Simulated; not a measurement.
# Bi2Sc6, r2SCAN: a self-consistent calculation at fixed positions

Program: an electronic-structure code (development build), plane waves with its own PAW datasets. The cell is a known structure type with other elements put in, then strained and with its atoms displaced. It was generated, and needn't be a real material.

## Input

Lengths are in Å, energies in eV and positions fractional. Keys for the starting density, mixing and convergence are left out.

```yaml
crystal:
  lattice:
    - [2.57061, 4.471838, -0.032535]
    - [-2.688297, 4.539785, 0.059237]
    - [-0.162407, 0.027282, 9.090929]
  atoms:
    - { symbol: Bi, position: [0.336768, 0.334824, 0.244566] }
    - { symbol: Bi, position: [0.660487, 0.67563, 0.749164] }
    - { symbol: Sc, position: [0.981483, 0.013198, 0.246833] }
    - { symbol: Sc, position: [0.993149, 0.995506, 0.749893] }
    - { symbol: Sc, position: [0.342924, 0.336633, 0.588868] }
    - { symbol: Sc, position: [0.653728, 0.663973, 0.07399] }
    - { symbol: Sc, position: [0.333611, 0.340731, 0.91994] }
    - { symbol: Sc, position: [0.673909, 0.671948, 0.41951] }
kpoints:
  mp_grid: { grid: [4, 4, 2], shift: [0.5, 0.0, 0.5] }
magnetization:
  spin_polarized: false
scf:
  occupations: { method: fermi_dirac }
  lower_state_search: "off"
hamiltonian:
  pseudopotentials: { kind: paw }
  xc: r2scan
basis:
  ecutwfc: 500
```

## Result

- Free energy: -37666.5828 eV per cell, -4708.3229 eV per atom (its zero depends on the PAW datasets)
- Energy extrapolated to zero smearing: -37666.3529 eV per cell
- Valence electrons: 96
- k-points at the start of the run: 16
- Spin: not polarised

Electrons near each atom are the smooth valence density's integral over a sphere (radii in Å: Bi 1.40, Sc 1.40). The spheres may overlap, only waves up to 11 Å⁻¹ are summed, and the values aren't ionic charges.

| Atom | Electrons |
|---|---|
| Bi 1 | 13.01 |
| Bi 2 | 13.03 |
| Sc 3 | 9.40 |
| Sc 4 | 9.42 |
| Sc 5 | 9.43 |
| Sc 6 | 9.43 |
| Sc 7 | 9.45 |
| Sc 8 | 9.40 |

Long-wave Fourier components of the smooth valence density, as its integral over the cell times exp(-iG·r), in electrons:

| h k l | d, Å | Re | Im |
|---|---|---|---|
| 0 0 1 | 9.087 | 1.08 | 0.83 |
| 0 1 0 | 4.591 | -11.0 | 0.23 |
| 0 0 2 | 4.543 | -21.2 | -1.28 |
| 1 1 0 | 4.505 | -9.67 | 1.65 |
| 1 0 0 | 4.489 | -12.2 | 1.32 |
| 0 1 1 | 4.154 | -6.68 | -0.48 |
| 1 0 -1 | 4.069 | 3.40 | -0.50 |
| 1 1 1 | 4.044 | 4.93 | -0.62 |
| 0 1 -1 | 4.044 | 5.24 | -0.53 |
| 1 1 -1 | 4.027 | -3.48 | 0.07 |
| 1 0 1 | 3.982 | -4.55 | -1.59 |
| 0 1 2 | 3.285 | -13.5 | 1.35 |
| 1 0 -2 | 3.238 | -10.3 | -1.12 |
| 1 1 2 | 3.207 | -10.5 | -2.58 |

This state isn't known to be the ground state.
